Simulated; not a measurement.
# CrTa3O12K4, PBE: a self-consistent calculation at fixed positions

Program: an electronic-structure code (development build), plane waves with its own PAW datasets. The cell is a crystal's, with a point defect. It was generated, and needn't be a real material.

## Input

Lengths are in Å, energies in eV and positions fractional. Keys for the starting density, mixing and convergence are left out.

```yaml
crystal:
  lattice:
    - [3.96412012, 3.96412012, 0.0]
    - [-3.96412012, 3.96412012, 0.0]
    - [0.0, 0.0, 7.92824024]
  atoms:
    - { symbol: Cr, position: [0.0, 0.0, 0.0], spin: 1.0 }
    - { symbol: Ta, position: [0.0, 0.0, 0.5] }
    - { symbol: Ta, position: [0.5, 0.5, 0.0] }
    - { symbol: Ta, position: [0.5, 0.5, 0.5] }
    - { symbol: O, position: [0.25, 0.75, 0.0] }
    - { symbol: O, position: [0.25, 0.75, 0.5] }
    - { symbol: O, position: [0.75, 0.25, 0.0] }
    - { symbol: O, position: [0.75, 0.25, 0.5] }
    - { symbol: O, position: [0.25, 0.25, 0.0] }
    - { symbol: O, position: [0.25, 0.25, 0.5] }
    - { symbol: O, position: [0.75, 0.75, 0.0] }
    - { symbol: O, position: [0.75, 0.75, 0.5] }
    - { symbol: O, position: [0.0, 0.0, 0.25] }
    - { symbol: O, position: [0.0, 0.0, 0.75] }
    - { symbol: O, position: [0.5, 0.5, 0.25] }
    - { symbol: O, position: [0.5, 0.5, 0.75] }
    - { symbol: K, position: [0.5, 0.0, 0.25] }
    - { symbol: K, position: [0.5, 0.0, 0.75] }
    - { symbol: K, position: [0.0, 0.5, 0.25] }
    - { symbol: K, position: [0.0, 0.5, 0.75] }
kpoints:
  mp_grid: { grid: [3, 3, 3], shift: [0.0, 0.0, 0.5] }
magnetization:
  spin_polarized: true
scf:
  occupations: { method: gaussian, width: 0.0102 }
hamiltonian:
  pseudopotentials: { kind: paw }
  xc: pbe
basis:
  ecutwfc: 420
```

## Result

- Free energy: -46152.3869 eV per cell, -2307.6193 eV per atom (its zero depends on the PAW datasets)
- Energy extrapolated to zero smearing: -46152.3869 eV per cell
- Valence electrons: 161
- k-points at the start of the run: 6
- Spin: collinear
- Total spin moment of the cell: about 1.0 μB

Electrons near each atom are the smooth valence density's integral over a sphere (radii in Å: Cr 1.40, Ta 1.40, O 0.95, K 1.40). The spheres may overlap, only waves up to 11 Å⁻¹ are summed, and the values aren't ionic charges. The spin moments are the program's own, from other spheres that don't overlap.

| Atom | Electrons | Spin moment, μB |
|---|---|---|
| Cr 1 | 13.90 | 1.09 |
| Ta 2 | 11.91 | 0.01 |
| Ta 3 | 11.92 | 0.02 |
| Ta 4 | 11.91 | 0.01 |
| O 5 | 5.68 | -0.04 |
| O 6 | 5.80 | -0.01 |
| O 7 | 5.68 | -0.04 |
| O 8 | 5.80 | -0.01 |
| O 9 | 5.68 | -0.04 |
| O 10 | 5.80 | -0.01 |
| O 11 | 5.68 | -0.04 |
| O 12 | 5.80 | -0.01 |
| O 13 | 5.68 | -0.04 |
| O 14 | 5.68 | -0.04 |
| O 15 | 5.79 | -0.01 |
| O 16 | 5.79 | -0.01 |
| K 17 | 7.94 | 0.00 |
| K 18 | 7.94 | 0.00 |
| K 19 | 7.94 | 0.00 |
| K 20 | 7.94 | 0.00 |

Long-wave Fourier components of the smooth valence density, as its integral over the cell times exp(-iG·r), in electrons:

| h k l | d, Å | Re | Im |
|---|---|---|---|
| 0 0 1 | 7.928 | 1.47 | 0.00 |
| 0 1 0 | 5.606 | 1.81 | 0.00 |
| 1 0 0 | 5.606 | 1.81 | 0.00 |
| 0 1 1 | 4.577 | 2.11 | 0.00 |
| 0 1 -1 | 4.577 | 2.11 | 0.00 |
| 1 0 1 | 4.577 | 2.11 | 0.00 |
| 1 0 -1 | 4.577 | 2.11 | 0.00 |
| 0 0 2 | 3.964 | 31.0 | 0.00 |
| 1 1 0 | 3.964 | 31.0 | 0.00 |
| 1 -1 0 | 3.964 | 31.0 | 0.00 |
| 1 1 1 | 3.546 | 2.47 | 0.00 |
| 1 1 -1 | 3.546 | 2.47 | 0.00 |
| 1 -1 1 | 3.546 | 2.47 | 0.00 |
| 1 -1 -1 | 3.546 | 2.47 | 0.00 |

This state isn't known to be the ground state.
